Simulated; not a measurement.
# Lu2V2O8, PBE: a self-consistent calculation at fixed positions

Program: an electronic-structure code (development build), plane waves with its own PAW datasets. The cell matches entry 9013519 of the Crystallography Open Database, at 0.985 times its volume per atom.

## Input

Lengths are in Å, energies in eV and positions fractional. Keys for the starting density, mixing and convergence are left out.

```yaml
crystal:
  lattice:
    - [-3.4947488, 3.4947488, 3.10234705]
    - [3.4947488, -3.4947488, 3.10234705]
    - [3.4947488, 3.4947488, -3.10234705]
  atoms:
    - { symbol: Lu, position: [0.875, 0.125, 0.75] }
    - { symbol: Lu, position: [0.125, 0.875, 0.25] }
    - { symbol: V, position: [0.625, 0.375, 0.25], spin: 2.0 }
    - { symbol: V, position: [0.375, 0.625, 0.75], spin: 2.0 }
    - { symbol: O, position: [0.6392, 0.2032, 0.436] }
    - { symbol: O, position: [0.2032, 0.2672, 0.564] }
    - { symbol: O, position: [0.2672, 0.2032, 0.064] }
    - { symbol: O, position: [0.2032, 0.6392, 0.936] }
    - { symbol: O, position: [0.3608, 0.7968, 0.564] }
    - { symbol: O, position: [0.7968, 0.3608, 0.064] }
    - { symbol: O, position: [0.7328, 0.7968, 0.936] }
    - { symbol: O, position: [0.7968, 0.7328, 0.436] }
kpoints:
  mp_grid: { grid: [4, 4, 4], shift: [0.0, 0.0, 0.0] }
magnetization:
  spin_polarized: true
scf:
  occupations: { method: fermi_dirac, width: 0.0112 }
hamiltonian:
  pseudopotentials: { kind: paw }
  xc: pbe
basis:
  ecutwfc: 420
```

## Result

- Free energy: -39845.0052 eV per cell, -3320.4171 eV per atom (its zero depends on the PAW datasets)
- Energy extrapolated to zero smearing: -39845.0052 eV per cell
- Valence electrons: 124
- k-points at the start of the run: 13
- Spin: collinear, with every site's spin moment under 0.01 μB

Electrons near each atom are the smooth valence density's integral over a sphere (radii in Å: Lu 1.40, V 1.40, O 0.95). The spheres may overlap, only waves up to 11 Å⁻¹ are summed, and the values aren't ionic charges.

| Atom | Electrons |
|---|---|
| Lu 1 | 22.96 |
| Lu 2 | 22.96 |
| V 3 | 15.30 |
| V 4 | 15.30 |
| O 5 | 5.78 |
| O 6 | 5.78 |
| O 7 | 5.78 |
| O 8 | 5.78 |
| O 9 | 5.78 |
| O 10 | 5.78 |
| O 11 | 5.78 |
| O 12 | 5.78 |

Long-wave Fourier components of the smooth valence density, as its integral over the cell times exp(-iG·r), in electrons:

| h k l | d, Å | Re | Im |
|---|---|---|---|
| 0 1 0 | 4.640 | 12.9 | 0.00 |
| 0 1 -1 | 4.640 | -12.9 | 0.00 |
| 1 0 0 | 4.640 | 12.9 | 0.00 |
| 1 0 -1 | 4.640 | 12.9 | 0.00 |
| 1 -1 1 | 3.495 | -61.0 | 0.00 |
| 1 -1 -1 | 3.495 | 61.0 | 0.00 |
| 2 -1 -1 | 2.792 | 2.44 | 0.00 |
| 0 1 1 | 2.792 | 2.44 | 0.00 |
| 0 1 -2 | 2.792 | -2.44 | 0.00 |
| 1 0 1 | 2.792 | -2.44 | 0.00 |
| 1 0 -2 | 2.792 | -2.44 | 0.00 |
| 1 -2 0 | 2.792 | -2.44 | 0.00 |
| 1 -2 1 | 2.792 | -2.44 | 0.00 |
| 2 -1 0 | 2.792 | -2.44 | 0.00 |

This state isn't known to be the ground state.
